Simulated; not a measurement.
# Se4C4O8, r2SCAN: a self-consistent calculation at fixed positions

Program: an electronic-structure code (development build), plane waves with its own PAW datasets. The cell is a known structure type with other elements put in, at an estimated volume. It was generated, and needn't be a real material.

## Input

Lengths are in Å, energies in eV and positions fractional. Keys for the starting density, mixing and convergence are left out.

```yaml
crystal:
  lattice:
    - [3.575696, 0.0, 0.0]
    - [0.0, 5.435597, 0.0]
    - [-0.499177, 0.0, 10.744526]
  atoms:
    - { symbol: Se, position: [0.302, 0.0565, 0.3552] }
    - { symbol: Se, position: [0.698, 0.5565, 0.1448] }
    - { symbol: Se, position: [0.698, 0.9435, 0.6448] }
    - { symbol: Se, position: [0.302, 0.4435, 0.8552] }
    - { symbol: C, position: [0.1135, 0.0435, 0.0634] }
    - { symbol: C, position: [0.8865, 0.5435, 0.4366] }
    - { symbol: C, position: [0.8865, 0.9565, 0.9366] }
    - { symbol: C, position: [0.1135, 0.4565, 0.5634] }
    - { symbol: O, position: [0.1657, 0.8778, 0.1511] }
    - { symbol: O, position: [0.8343, 0.3778, 0.3489] }
    - { symbol: O, position: [0.8343, 0.1222, 0.8489] }
    - { symbol: O, position: [0.1657, 0.6222, 0.6511] }
    - { symbol: O, position: [0.2274, 0.2704, 0.0691] }
    - { symbol: O, position: [0.7726, 0.7704, 0.4309] }
    - { symbol: O, position: [0.7726, 0.7296, 0.9309] }
    - { symbol: O, position: [0.2274, 0.2296, 0.5691] }
kpoints:
  mp_grid: { grid: [5, 4, 2], shift: [0.0, 0.5, 0.0] }
magnetization:
  spin_polarized: false
scf:
  occupations: { method: fermi_dirac }
  lower_state_search: "off"
hamiltonian:
  pseudopotentials: { kind: paw }
  xc: r2scan
basis:
  ecutwfc: 500
```

## Result

- Free energy: -27444.8675 eV per cell, -1715.3042 eV per atom (its zero depends on the PAW datasets)
- Energy extrapolated to zero smearing: -27444.7181 eV per cell
- Valence electrons: 128
- k-points at the start of the run: 12
- Spin: not polarised

Electrons near each atom are the smooth valence density's integral over a sphere (radii in Å: Se 1.40, C 1.06, O 0.95). The spheres may overlap, only waves up to 11 Å⁻¹ are summed, and the values aren't ionic charges.

| Atom | Electrons |
|---|---|
| Se 1 | 14.52 |
| Se 2 | 14.52 |
| Se 3 | 14.52 |
| Se 4 | 14.52 |
| C 5 | 5.13 |
| C 6 | 5.13 |
| C 7 | 5.13 |
| C 8 | 5.13 |
| O 9 | 5.80 |
| O 10 | 5.80 |
| O 11 | 5.80 |
| O 12 | 5.80 |
| O 13 | 5.83 |
| O 14 | 5.83 |
| O 15 | 5.83 |
| O 16 | 5.83 |

Long-wave Fourier components of the smooth valence density, as its integral over the cell times exp(-iG·r), in electrons:

| h k l | d, Å | Re | Im |
|---|---|---|---|
| 0 0 2 | 5.372 | 2.31 | 0.00 |
| 0 1 1 | 4.850 | -13.9 | 0.00 |
| 0 1 -1 | 4.850 | -13.9 | 0.00 |
| 0 1 2 | 3.821 | 12.5 | 0.00 |
| 0 1 -2 | 3.821 | -12.5 | 0.00 |
| 1 0 0 | 3.572 | 4.80 | 0.00 |
| 1 0 -2 | 3.040 | -1.10 | 0.00 |
| 0 1 3 | 2.991 | 27.3 | 0.00 |
| 0 1 -3 | 2.991 | 27.3 | 0.00 |
| 1 1 0 | 2.985 | -22.2 | 0.00 |
| 1 -1 0 | 2.985 | 22.2 | 0.00 |
| 1 0 2 | 2.913 | 14.7 | 0.00 |
| 1 1 -1 | 2.905 | 55.7 | 0.00 |
| 1 -1 -1 | 2.905 | 55.7 | 0.00 |

This state isn't known to be the ground state.
